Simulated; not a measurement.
# TaB2, a composed functional: a self-consistent calculation at fixed positions

Program: an electronic-structure code (development build), plane waves with its own PAW datasets. The cell matches entry 1510840 of the Crystallography Open Database, at 0.981 times its volume per atom.

## Input

Lengths are in Å, energies in eV and positions fractional. Keys for the starting density, mixing and convergence are left out.

```yaml
crystal:
  lattice:
    - [3.07692221, 0.0, 0.0]
    - [-1.53846111, 2.66469213, 0.0]
    - [0.0, 0.0, 3.20409239]
  atoms:
    - { symbol: Ta, position: [0.0, 0.0, 0.0] }
    - { symbol: B, position: [0.3333, 0.6667, 0.5] }
    - { symbol: B, position: [0.6666, 0.3333, 0.5] }
kpoints:
  mp_grid: { grid: [7, 7, 6], shift: [0.0, 0.0, 0.5] }
magnetization:
  spin_polarized: false
scf:
  occupations: { method: fermi_dirac, width: 0.0821 }
  lower_state_search: "off"
hamiltonian:
  pseudopotentials: { kind: paw }
  xc:
    exchange: { pbe: { weight: 1.0, kappa: 0.772, mu: 0.1979 } }
    correlation: pbe
basis:
  ecutwfc: 420
```

## Result

- Free energy: -10212.7443 eV per cell, -3404.2481 eV per atom (its zero depends on the PAW datasets)
- Energy extrapolated to zero smearing: -10212.7330 eV per cell
- Valence electrons: 19
- k-points at the start of the run: 48
- Spin: not polarised

Electrons near each atom are the smooth valence density's integral over a sphere (radii in Å: Ta 1.40, B 1.15). The spheres may overlap, only waves up to 11 Å⁻¹ are summed, and the values aren't ionic charges.

| Atom | Electrons |
|---|---|
| Ta 1 | 11.78 |
| B 2 | 3.56 |
| B 3 | 3.56 |

Long-wave Fourier components of the smooth valence density, as its integral over the cell times exp(-iG·r), in electrons:

| h k l | d, Å | Re | Im |
|---|---|---|---|
| 0 0 1 | 3.204 | 4.04 | 0.00 |
| 1 0 0 | 2.665 | 4.47 | 0.00 |
| 1 -1 0 | 2.665 | 4.47 | 0.00 |
| 0 1 0 | 2.665 | 4.47 | 0.00 |
| 1 0 1 | 2.049 | 4.21 | 0.00 |
| 1 0 -1 | 2.049 | 4.21 | 0.00 |
| 1 -1 1 | 2.049 | 4.21 | 0.00 |
| 1 -1 -1 | 2.049 | 4.21 | 0.00 |
| 0 1 1 | 2.049 | 4.20 | 0.00 |
| 0 1 -1 | 2.049 | 4.20 | 0.00 |
| 0 0 2 | 1.602 | 2.23 | 0.00 |
| 2 -1 0 | 1.538 | 1.86 | 0.00 |
| 1 -2 0 | 1.538 | 1.86 | 0.00 |
| 1 1 0 | 1.538 | 1.86 | 0.00 |

This state isn't known to be the ground state.
